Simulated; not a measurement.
# Fe4F24Rb8Na4, PBE: a self-consistent calculation at fixed positions

Program: an electronic-structure code (development build), plane waves with its own PAW datasets. The cell is a slab in vacuum. It was generated, and needn't be a real material.

## Input

Lengths are in Å, energies in eV and positions fractional. Keys for the starting density, mixing and convergence are left out.

```yaml
crystal:
  lattice:
    - [6.132773, 0.0, 0.0]
    - [0.133327, 5.956575, 0.0]
    - [0.0, 0.0, 25.289608]
  atoms:
    - { symbol: Fe, position: [0.369639, 0.583518, 0.130492] }
    - { symbol: Fe, position: [0.834216, 0.122142, 0.308806] }
    - { symbol: Fe, position: [0.317447, 0.602995, 0.470088] }
    - { symbol: Fe, position: [0.806656, 0.059758, 0.627733] }
    - { symbol: F, position: [0.595905, 0.367339, 0.12361] }
    - { symbol: F, position: [0.119989, 0.884514, 0.306155] }
    - { symbol: F, position: [0.554774, 0.36047, 0.458979] }
    - { symbol: F, position: [0.024844, 0.870238, 0.635107] }
    - { symbol: F, position: [0.597304, 0.877809, 0.117777] }
    - { symbol: F, position: [0.062941, 0.299435, 0.293297] }
    - { symbol: F, position: [0.550724, 0.823143, 0.458974] }
    - { symbol: F, position: [0.030411, 0.278311, 0.636706] }
    - { symbol: F, position: [0.105214, 0.850916, 0.123345] }
    - { symbol: F, position: [0.633979, 0.341739, 0.29595] }
    - { symbol: F, position: [0.080089, 0.78918, 0.46188] }
    - { symbol: F, position: [0.587693, 0.346041, 0.637685] }
    - { symbol: F, position: [0.157559, 0.384286, 0.127679] }
    - { symbol: F, position: [0.616705, 0.822585, 0.291399] }
    - { symbol: F, position: [0.033518, 0.360206, 0.467428] }
    - { symbol: F, position: [0.56219, 0.829313, 0.641138] }
    - { symbol: F, position: [0.878389, 0.13627, 0.040539] }
    - { symbol: F, position: [0.38289, 0.587435, 0.204384] }
    - { symbol: F, position: [0.74897, 0.088093, 0.378262] }
    - { symbol: F, position: [0.314136, 0.574587, 0.549052] }
    - { symbol: F, position: [0.431966, 0.604814, 0.049707] }
    - { symbol: F, position: [0.864024, 0.143753, 0.22361] }
    - { symbol: F, position: [0.304715, 0.573975, 0.394416] }
    - { symbol: F, position: [0.779893, 0.120732, 0.558127] }
    - { symbol: Rb, position: [0.367455, 0.070698, 0.043247] }
    - { symbol: Rb, position: [0.884192, 0.624986, 0.211142] }
    - { symbol: Rb, position: [0.288959, 0.124326, 0.379037] }
    - { symbol: Rb, position: [0.81136, 0.557903, 0.542558] }
    - { symbol: Rb, position: [0.913378, 0.630918, 0.046145] }
    - { symbol: Rb, position: [0.350084, 0.119039, 0.219517] }
    - { symbol: Rb, position: [0.863887, 0.564924, 0.379899] }
    - { symbol: Rb, position: [0.315592, 0.115989, 0.542483] }
    - { symbol: Na, position: [0.863182, 0.094571, 0.133723] }
    - { symbol: Na, position: [0.339119, 0.612089, 0.296456] }
    - { symbol: Na, position: [0.833191, 0.084854, 0.45712] }
    - { symbol: Na, position: [0.288793, 0.61877, 0.644896] }
kpoints:
  mp_grid: { grid: [3, 3, 1], shift: [0.0, 0.5, 0.0] }
magnetization:
  spin_polarized: false
scf:
  occupations: { method: fermi_dirac }
  lower_state_search: "off"
hamiltonian:
  pseudopotentials: { kind: paw }
  xc: pbe
basis:
  ecutwfc: 420
```

## Result

- Free energy: -69431.4894 eV per cell, -1735.7872 eV per atom (its zero depends on the PAW datasets)
- Energy extrapolated to zero smearing: -69430.9571 eV per cell
- Valence electrons: 340
- k-points at the start of the run: 5
- Spin: not polarised

Electrons near each atom are the smooth valence density's integral over a sphere (radii in Å: Fe 1.40, F 0.96, Rb 1.40, Na 1.40). The spheres may overlap, only waves up to 11 Å⁻¹ are summed, and the values aren't ionic charges.

| Atom | Electrons |
|---|---|
| Fe 1 | 16.16 |
| Fe 2 | 16.29 |
| Fe 3 | 16.02 |
| Fe 4 | 16.32 |
| F 5 | 6.67 |
| F 6 | 6.69 |
| F 7 | 6.67 |
| F 8 | 6.73 |
| F 9 | 6.66 |
| F 10 | 6.73 |
| F 11 | 6.66 |
| F 12 | 6.64 |
| F 13 | 6.67 |
| F 14 | 6.72 |
| F 15 | 6.73 |
| F 16 | 6.61 |
| F 17 | 6.71 |
| F 18 | 6.66 |
| F 19 | 6.69 |
| F 20 | 6.64 |
| F 21 | 6.64 |
| F 22 | 6.70 |
| F 23 | 6.72 |
| F 24 | 6.66 |
| F 25 | 6.63 |
| F 26 | 6.66 |
| F 27 | 6.69 |
| F 28 | 6.71 |
| Rb 29 | 7.47 |
| Rb 30 | 7.46 |
| Rb 31 | 7.50 |
| Rb 32 | 7.49 |
| Rb 33 | 7.46 |
| Rb 34 | 7.47 |
| Rb 35 | 7.49 |
| Rb 36 | 7.46 |
| Na 37 | 8.55 |
| Na 38 | 8.46 |
| Na 39 | 8.56 |
| Na 40 | 8.33 |

Long-wave Fourier components of the smooth valence density, as its integral over the cell times exp(-iG·r), in electrons:

| h k l | d, Å | Re | Im |
|---|---|---|---|
| 0 0 1 | 25.290 | -81.8 | -112 |
| 0 0 2 | 12.645 | 22.9 | -66.3 |
| 0 0 3 | 8.430 | 7.89 | -9.29 |
| 0 0 4 | 6.322 | -39.2 | -16.2 |
| 1 0 0 | 6.131 | -0.15 | 3.89 |
| 1 0 1 | 5.959 | -12.4 | -4.43 |
| 1 0 -1 | 5.959 | -1.48 | -8.82 |
| 0 1 0 | 5.957 | -3.04 | -4.35 |
| 0 1 1 | 5.798 | -5.72 | 14.4 |
| 0 1 -1 | 5.798 | 1.64 | -2.36 |
| 1 0 2 | 5.517 | -6.27 | -4.46 |
| 1 0 -2 | 5.517 | -6.52 | -18.6 |
| 0 1 2 | 5.389 | -7.33 | 11.0 |
| 0 1 -2 | 5.389 | -18.9 | 9.44 |

This state isn't known to be the ground state.
